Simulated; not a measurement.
# Cd3MoS6K4, r2SCAN: a self-consistent calculation at fixed positions

Program: an electronic-structure code (development build), plane waves with its own PAW datasets. The cell is a crystal's, with a point defect. It was generated, and needn't be a real material.

## Input

Lengths are in Å, energies in eV and positions fractional. Keys for the starting density, mixing and convergence are left out.

```yaml
crystal:
  lattice:
    - [7.055455, -0.02169, 0.020119]
    - [-0.022724, 7.426729, 0.018743]
    - [-3.155802, 0.026261, 6.512493]
  atoms:
    - { symbol: Cd, position: [0.332315, 0.127164, 0.072363] }
    - { symbol: Cd, position: [0.648444, 0.588636, 0.413544] }
    - { symbol: Cd, position: [0.636855, 0.863367, 0.912423] }
    - { symbol: Mo, position: [0.282272, 0.382358, 0.532956] }
    - { symbol: S, position: [0.436688, 0.354951, 0.293375] }
    - { symbol: S, position: [0.582807, 0.891595, 0.199135] }
    - { symbol: S, position: [0.576006, 0.592636, 0.689233] }
    - { symbol: S, position: [0.404792, 0.114798, 0.751721] }
    - { symbol: K, position: [0.177739, 0.868695, 0.408341] }
    - { symbol: K, position: [0.822289, 0.362945, 0.074101] }
    - { symbol: K, position: [0.82949, 0.140889, 0.614078] }
    - { symbol: K, position: [0.187077, 0.656238, 0.964098] }
    - { symbol: S, position: [0.995458, 0.968896, 0.017314] }
    - { symbol: S, position: [0.023111, 0.490604, 0.527186] }
kpoints:
  mp_grid: { grid: [3, 3, 3], shift: [0.5, 0.5, 0.5] }
magnetization:
  spin_polarized: false
scf:
  occupations: { method: fermi_dirac }
  lower_state_search: "off"
hamiltonian:
  pseudopotentials: { kind: paw }
  xc: r2scan
basis:
  ecutwfc: 500
```

## Result

- Free energy: -41384.4561 eV per cell, -2956.0326 eV per atom (its zero depends on the PAW datasets)
- Energy extrapolated to zero smearing: -41384.3540 eV per cell
- Valence electrons: 146
- k-points at the start of the run: 14
- Spin: not polarised

Electrons near each atom are the smooth valence density's integral over a sphere (radii in Å: Cd 1.40, Mo 1.40, S 1.32, K 1.40). The spheres may overlap, only waves up to 11 Å⁻¹ are summed, and the values aren't ionic charges.

| Atom | Electrons |
|---|---|
| Cd 1 | 19.04 |
| Cd 2 | 19.15 |
| Cd 3 | 19.04 |
| Mo 4 | 13.10 |
| S 5 | 5.76 |
| S 6 | 5.54 |
| S 7 | 5.55 |
| S 8 | 5.47 |
| K 9 | 7.93 |
| K 10 | 7.85 |
| K 11 | 7.87 |
| K 12 | 7.89 |
| S 13 | 5.50 |
| S 14 | 5.89 |

Long-wave Fourier components of the smooth valence density, as its integral over the cell times exp(-iG·r), in electrons:

| h k l | d, Å | Re | Im |
|---|---|---|---|
| 0 1 0 | 7.427 | 1.33 | 1.61 |
| 0 0 1 | 6.521 | 4.90 | -5.86 |
| 1 0 0 | 6.358 | -28.3 | -0.33 |
| 1 0 -1 | 6.048 | 1.71 | -5.09 |
| 0 1 1 | 4.913 | 34.4 | 8.14 |
| 0 1 -1 | 4.888 | 40.6 | -3.38 |
| 1 -1 0 | 4.838 | 19.0 | -1.42 |
| 1 1 0 | 4.822 | -22.9 | -11.2 |
| 1 -1 -1 | 4.708 | 4.88 | 5.35 |
| 1 1 -1 | 4.671 | -10.8 | 6.29 |
| 1 0 1 | 3.803 | -9.63 | -0.03 |
| 0 2 0 | 3.713 | 8.84 | -1.94 |
| 1 0 -2 | 3.604 | 22.7 | 2.80 |
| 2 0 -1 | 3.521 | -0.73 | 6.00 |

This state isn't known to be the ground state.
